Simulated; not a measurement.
# PrSi2Au2, PBE: a self-consistent calculation at fixed positions

Program: an electronic-structure code (development build), plane waves with its own PAW datasets. The cell is strained, with displaced atoms. It was generated, and needn't be a real material.

## Input

Lengths are in Å, energies in eV and positions fractional. Keys for the starting density, mixing and convergence are left out.

```yaml
crystal:
  lattice:
    - [-0.020908, 4.361044, 0.009903]
    - [4.360968, -0.020908, 0.013217]
    - [2.154381, 2.158342, -5.051697]
  atoms:
    - { symbol: Pr, position: [0.975293, 0.994069, 0.003394] }
    - { symbol: Si, position: [0.380885, 0.367679, 0.233981] }
    - { symbol: Si, position: [0.616289, 0.608369, 0.795702] }
    - { symbol: Au, position: [0.738751, 0.247932, 0.496712] }
    - { symbol: Au, position: [0.231819, 0.732294, 0.512903] }
kpoints:
  mp_grid: { grid: [5, 5, 4], shift: [0.0, 0.0, 0.0] }
magnetization:
  spin_polarized: false
scf:
  occupations: { method: fermi_dirac }
  lower_state_search: "off"
hamiltonian:
  pseudopotentials: { kind: paw }
  xc: pbe
basis:
  ecutwfc: 420
```

## Result

- Free energy: -34507.2784 eV per cell, -6901.4557 eV per atom (its zero depends on the PAW datasets)
- Energy extrapolated to zero smearing: -34507.0493 eV per cell
- Valence electrons: 59
- k-points at the start of the run: 51
- Spin: not polarised

Electrons near each atom are the smooth valence density's integral over a sphere (radii in Å: Pr 1.40, Si 1.40, Au 1.40). The spheres may overlap, only waves up to 11 Å⁻¹ are summed, and the values aren't ionic charges.

| Atom | Electrons |
|---|---|
| Pr 1 | 10.38 |
| Si 2 | 3.62 |
| Si 3 | 3.56 |
| Au 4 | 17.98 |
| Au 5 | 17.99 |

Long-wave Fourier components of the smooth valence density, as its integral over the cell times exp(-iG·r), in electrons:

| h k l | d, Å | Re | Im |
|---|---|---|---|
| 0 0 1 | 5.063 | -21.3 | 0.66 |
| 0 1 0 | 4.014 | 3.51 | -0.01 |
| 1 0 0 | 4.012 | 5.39 | 1.26 |
| 1 0 1 | 3.998 | 5.37 | 1.38 |
| 0 1 1 | 3.996 | 4.50 | 0.18 |
| 1 -1 0 | 3.099 | -16.0 | -0.21 |
| 1 1 1 | 3.069 | -15.8 | -2.02 |
| 0 1 -1 | 2.677 | 7.42 | 0.58 |
| 1 0 -1 | 2.675 | 3.73 | 0.70 |
| 1 0 2 | 2.663 | 3.42 | 0.38 |
| 0 1 2 | 2.661 | 6.20 | -0.07 |
| 1 -1 1 | 2.644 | 25.4 | 0.41 |
| 1 -1 -1 | 2.642 | 25.4 | 1.89 |
| 1 1 0 | 2.633 | 24.8 | 4.04 |

This state isn't known to be the ground state.
